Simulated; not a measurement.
# Li2CoSnIn2As2Sr, PBE +U: a self-consistent calculation at fixed positions

Program: an electronic-structure code (development build), plane waves with its own PAW datasets. The cell is a stack of two films. It was generated, and needn't be a real material.

## Input

Lengths are in Å, energies in eV and positions fractional. Keys for the starting density, mixing and convergence are left out.

```yaml
crystal:
  lattice:
    - [4.325312, -0.01296, 0.033182]
    - [2.151432, 3.821841, -0.07134]
    - [0.098192, -0.30046, 12.969432]
  atoms:
    - { symbol: Li, position: [0.684089, 0.449465, 0.111051] }
    - { symbol: Li, position: [0.383001, 0.091458, 0.269835] }
    - { symbol: Co, position: [0.296126, 0.151955, 0.043053], spin: 3.0 }
    - { symbol: Sn, position: [0.002053, 0.794225, 0.196688] }
    - { symbol: In, position: [0.753139, 0.244112, 0.936922] }
    - { symbol: In, position: [0.449789, 0.956766, 0.781764] }
    - { symbol: As, position: [0.51377, 0.869021, 0.409656] }
    - { symbol: As, position: [0.174, 0.530146, 0.687711] }
    - { symbol: Sr, position: [0.797362, 0.275411, 0.547453] }
kpoints:
  mp_grid: { grid: [5, 5, 2], shift: [0.5, 0.5, 0.5] }
magnetization:
  spin_polarized: true
scf:
  occupations: { method: fermi_dirac }
hamiltonian:
  pseudopotentials: { kind: paw }
  xc: pbe
  hubbard:
    sites: [{ species: Co, l: d, u_eff: 1.56 }]
    projectors: all-electron-ortho-atomic
basis:
  ecutwfc: 420
```

## Result

- Free energy: -36010.3889 eV per cell, -4001.1543 eV per atom (its zero depends on the PAW datasets)
- Energy extrapolated to zero smearing: -36010.2924 eV per cell
- Valence electrons: 103
- k-points at the start of the run: 25
- Spin: collinear
- Total spin moment of the cell: about 1.5 μB

Electrons near each atom are the smooth valence density's integral over a sphere (radii in Å: Li 1.40, Co 1.39, Sn 1.40, In 1.40, As 1.40, Sr 1.40). The spheres may overlap, only waves up to 11 Å⁻¹ are summed, and the values aren't ionic charges. The spin moments are the program's own, from other spheres that don't overlap.

| Atom | Electrons | Spin moment, μB |
|---|---|---|
| Li 1 | 3.08 | -0.02 |
| Li 2 | 3.35 | 0.00 |
| Co 3 | 16.23 | 1.69 |
| Sn 4 | 12.17 | -0.02 |
| In 5 | 11.50 | -0.01 |
| In 6 | 11.42 | 0.00 |
| As 7 | 13.97 | -0.01 |
| As 8 | 14.08 | -0.01 |
| Sr 9 | 8.09 | 0.00 |

Eigenvalues of the Hubbard occupation matrices (spin up; spin down):

- Co 3 3d: 0.93 0.96 0.96 0.97 0.98; 0.12 0.26 0.84 0.91 0.92

Long-wave Fourier components of the smooth valence density, as its integral over the cell times exp(-iG·r), in electrons:

| h k l | d, Å | Re | Im |
|---|---|---|---|
| 0 0 1 | 12.958 | 9.42 | 3.58 |
| 0 0 2 | 6.479 | 2.32 | -6.89 |
| 0 0 3 | 4.319 | 7.84 | -15.6 |
| 0 1 0 | 3.825 | 15.0 | -5.63 |
| 1 0 0 | 3.774 | -9.57 | -10.4 |
| 1 1 0 | 3.756 | -16.2 | -1.17 |
| 0 1 -1 | 3.715 | -1.91 | -6.92 |
| 1 0 1 | 3.659 | 7.14 | -8.22 |
| 0 1 1 | 3.624 | 16.5 | -29.6 |
| 1 1 -1 | 3.617 | 2.45 | 0.13 |
| 1 1 1 | 3.599 | -2.96 | 2.70 |
| 1 0 -1 | 3.589 | -0.36 | -3.22 |
| 0 1 -2 | 3.362 | 9.71 | -40.1 |
| 1 0 2 | 3.313 | -22.3 | -9.88 |

This state isn't known to be the ground state.
